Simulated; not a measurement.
# IAs4O6Tl, PBE: a self-consistent calculation at fixed positions

Program: an electronic-structure code (development build), plane waves with its own PAW datasets. The cell is a known structure type with other elements put in, then strained and with its atoms displaced. It was generated, and needn't be a real material.

## Input

Lengths are in Å, energies in eV and positions fractional. Keys for the starting density, mixing and convergence are left out.

```yaml
crystal:
  lattice:
    - [2.540729, 4.374986, -0.091099]
    - [-2.715224, 4.47573, 0.099404]
    - [-0.330756, 0.008325, 9.102836]
  atoms:
    - { symbol: I, position: [0.02253, 0.009124, 0.995328] }
    - { symbol: As, position: [0.348448, 0.32322, 0.21057] }
    - { symbol: As, position: [0.631524, 0.680623, 0.207138] }
    - { symbol: As, position: [0.355995, 0.310548, 0.787809] }
    - { symbol: As, position: [0.682731, 0.640945, 0.781527] }
    - { symbol: O, position: [0.513217, 0.518081, 0.32511] }
    - { symbol: O, position: [0.501721, 0.007189, 0.335605] }
    - { symbol: O, position: [0.004859, 0.49702, 0.315607] }
    - { symbol: O, position: [0.989758, 0.478714, 0.682891] }
    - { symbol: O, position: [0.47542, 0.995836, 0.678481] }
    - { symbol: O, position: [0.505365, 0.4769, 0.679265] }
    - { symbol: Tl, position: [0.973164, 0.041205, 0.491286] }
kpoints:
  mp_grid: { grid: [4, 4, 2], shift: [0.0, 0.0, 0.0] }
magnetization:
  spin_polarized: false
scf:
  occupations: { method: cold, width: 0.0313 }
  lower_state_search: "off"
hamiltonian:
  pseudopotentials: { kind: paw }
  xc: pbe
basis:
  ecutwfc: 420
```

## Result

- Free energy: -41782.8673 eV per cell, -3481.9056 eV per atom (its zero depends on the PAW datasets)
- Energy extrapolated to zero smearing: -41782.8673 eV per cell
- Valence electrons: 126
- k-points at the start of the run: 20
- Spin: not polarised

Electrons near each atom are the smooth valence density's integral over a sphere (radii in Å: I 1.40, As 1.40, O 0.95, Tl 1.40). The spheres may overlap, only waves up to 11 Å⁻¹ are summed, and the values aren't ionic charges.

| Atom | Electrons |
|---|---|
| I 1 | 15.12 |
| As 2 | 14.80 |
| As 3 | 15.18 |
| As 4 | 15.27 |
| As 5 | 15.47 |
| O 6 | 5.86 |
| O 7 | 5.70 |
| O 8 | 5.71 |
| O 9 | 5.87 |
| O 10 | 5.76 |
| O 11 | 5.88 |
| Tl 12 | 11.13 |

Long-wave Fourier components of the smooth valence density, as its integral over the cell times exp(-iG·r), in electrons:

| h k l | d, Å | Re | Im |
|---|---|---|---|
| 0 0 1 | 9.085 | 1.92 | 0.37 |
| 0 1 0 | 4.589 | -10.6 | -6.00 |
| 0 0 2 | 4.542 | -39.2 | 0.76 |
| 1 0 0 | 4.435 | -15.6 | 0.31 |
| 1 1 0 | 4.423 | -9.91 | -6.38 |
| 0 1 1 | 4.204 | 5.67 | -0.06 |
| 1 0 -1 | 4.086 | 4.09 | -5.42 |
| 0 1 -1 | 3.995 | -0.48 | 2.95 |
| 1 1 -1 | 3.977 | 2.16 | 0.30 |
| 1 1 1 | 3.976 | 3.55 | -2.03 |
| 1 0 1 | 3.893 | 0.53 | -1.27 |
| 0 1 2 | 3.336 | 43.6 | 1.15 |
| 1 0 -2 | 3.276 | 44.1 | -3.54 |
| 1 1 -2 | 3.169 | 40.8 | -1.93 |

This state isn't known to be the ground state.
